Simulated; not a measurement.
# PO2, a composed functional: a self-consistent calculation at fixed positions

Program: an electronic-structure code (development build), plane waves with its own PAW datasets. The system is an isolated atom, molecule or cluster in a periodic box.

## Input

Lengths are in Å, energies in eV and positions fractional. Keys for the starting density, mixing and convergence are left out.

```yaml
crystal:
  lattice:
    - [13.367642, 0.0, 0.0]
    - [0.0, 13.367642, 0.0]
    - [0.0, 0.0, 13.367642]
  atoms:
    - { symbol: P, position: [0.5, 0.5, 0.5] }
    - { symbol: O, position: [0.523436006, 0.448781512, 0.59217127] }
    - { symbol: O, position: [0.453420785, 0.439423821, 0.411647873] }
kpoints:
  mp_grid: { grid: [1, 1, 1], shift: [0.0, 0.0, 0.0] }
magnetization:
  spin_polarized: false
scf:
  occupations: { method: fermi_dirac }
  lower_state_search: "off"
hamiltonian:
  pseudopotentials: { kind: paw }
  xc: { exchange: r2scan, correlation: pbesol }
basis:
  ecutwfc: 500
```

## Result

- Free energy: -1898.0754 eV per cell, -632.6918 eV per atom (its zero depends on the PAW datasets)
- Energy extrapolated to zero smearing: -1898.0060 eV per cell
- Valence electrons: 17
- k-points at the start of the run: 1
- Spin: not polarised

Electrons near each atom are the smooth valence density's integral over a sphere (radii in Å: P 1.39, O 0.95). The spheres may overlap, only waves up to 11 Å⁻¹ are summed, and the values aren't ionic charges.

| Atom | Electrons |
|---|---|
| P 1 | 7.02 |
| O 2 | 5.84 |
| O 3 | 5.68 |

Long-wave Fourier components of the smooth valence density, as its integral over the cell times exp(-iG·r), in electrons:

| h k l | d, Å | Re | Im |
|---|---|---|---|
| 0 0 1 | 13.368 | -14.6 | 0.11 |
| 0 1 0 | 13.368 | -15.8 | -4.23 |
| 1 0 0 | 13.368 | -16.2 | -0.88 |
| 0 1 1 | 9.452 | 13.4 | 3.33 |
| 0 1 -1 | 9.452 | 13.7 | 3.67 |
| 1 0 1 | 9.452 | 12.5 | 0.53 |
| 1 0 -1 | 9.452 | 15.3 | 0.95 |
| 1 1 0 | 9.452 | 14.7 | 4.82 |
| 1 -1 0 | 9.452 | 15.4 | -3.25 |
| 1 1 1 | 7.718 | -11.2 | -3.25 |
| 1 1 -1 | 7.718 | -14.0 | -4.74 |
| 1 -1 1 | 7.718 | -12.0 | 2.44 |
| 1 -1 -1 | 7.718 | -14.5 | 2.90 |
| 0 0 2 | 6.684 | 8.44 | -0.10 |

This state isn't known to be the ground state.
